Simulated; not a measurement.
# ErS2Tl, PBE: a self-consistent calculation at fixed positions

Program: an electronic-structure code (development build), plane waves with its own PAW datasets. The cell is strained, with displaced atoms. It was generated, and needn't be a real material.

## Input

Lengths are in Å, energies in eV and positions fractional. Keys for the starting density, mixing and convergence are left out.

```yaml
crystal:
  lattice:
    - [1.962303, 3.423293, -0.070117]
    - [-1.834935, 3.349757, -0.027551]
    - [-1.9579, 0.985417, 7.454453]
  atoms:
    - { symbol: Er, position: [0.927171, 0.074689, 0.962711] }
    - { symbol: S, position: [0.275905, 0.521639, 0.783426] }
    - { symbol: S, position: [0.675609, 0.563886, 0.221879] }
    - { symbol: Tl, position: [0.532531, 0.962815, 0.52966] }
kpoints:
  mp_grid: { grid: [5, 6, 3], shift: [0.0, 0.0, 0.0] }
magnetization:
  spin_polarized: false
scf:
  occupations: { method: fermi_dirac }
  lower_state_search: "off"
hamiltonian:
  pseudopotentials: { kind: paw }
  xc: pbe
basis:
  ecutwfc: 420
```

## Result

- Free energy: -25338.3642 eV per cell, -6334.5911 eV per atom (its zero depends on the PAW datasets)
- Energy extrapolated to zero smearing: -25338.0845 eV per cell
- Valence electrons: 47
- k-points at the start of the run: 46
- Spin: not polarised

Electrons near each atom are the smooth valence density's integral over a sphere (radii in Å: Er 1.40, S 1.32, Tl 1.40). The spheres may overlap, only waves up to 11 Å⁻¹ are summed, and the values aren't ionic charges.

| Atom | Electrons |
|---|---|
| Er 1 | 20.11 |
| S 2 | 5.54 |
| S 3 | 5.18 |
| Tl 4 | 11.22 |

Long-wave Fourier components of the smooth valence density, as its integral over the cell times exp(-iG·r), in electrons:

| h k l | d, Å | Re | Im |
|---|---|---|---|
| 0 0 1 | 7.446 | 10.4 | 6.68 |
| 0 0 2 | 3.723 | 15.7 | 4.59 |
| 1 1 0 | 3.360 | 8.97 | -0.47 |
| 1 0 0 | 3.311 | 4.38 | 7.99 |
| 1 0 -1 | 3.251 | 16.4 | 2.26 |
| 0 1 1 | 3.226 | 6.93 | -3.81 |
| 1 1 1 | 3.213 | 16.7 | 2.96 |
| 0 1 0 | 3.123 | 14.9 | -3.60 |
| 1 1 -1 | 2.931 | 25.6 | -2.58 |
| 1 0 1 | 2.841 | 20.9 | 6.95 |
| 0 1 2 | 2.820 | 24.7 | -2.29 |
| 1 0 -2 | 2.731 | 7.12 | -1.22 |
| 1 1 2 | 2.662 | 4.03 | 8.27 |
| 0 1 -1 | 2.626 | 3.38 | -10.6 |

This state isn't known to be the ground state.
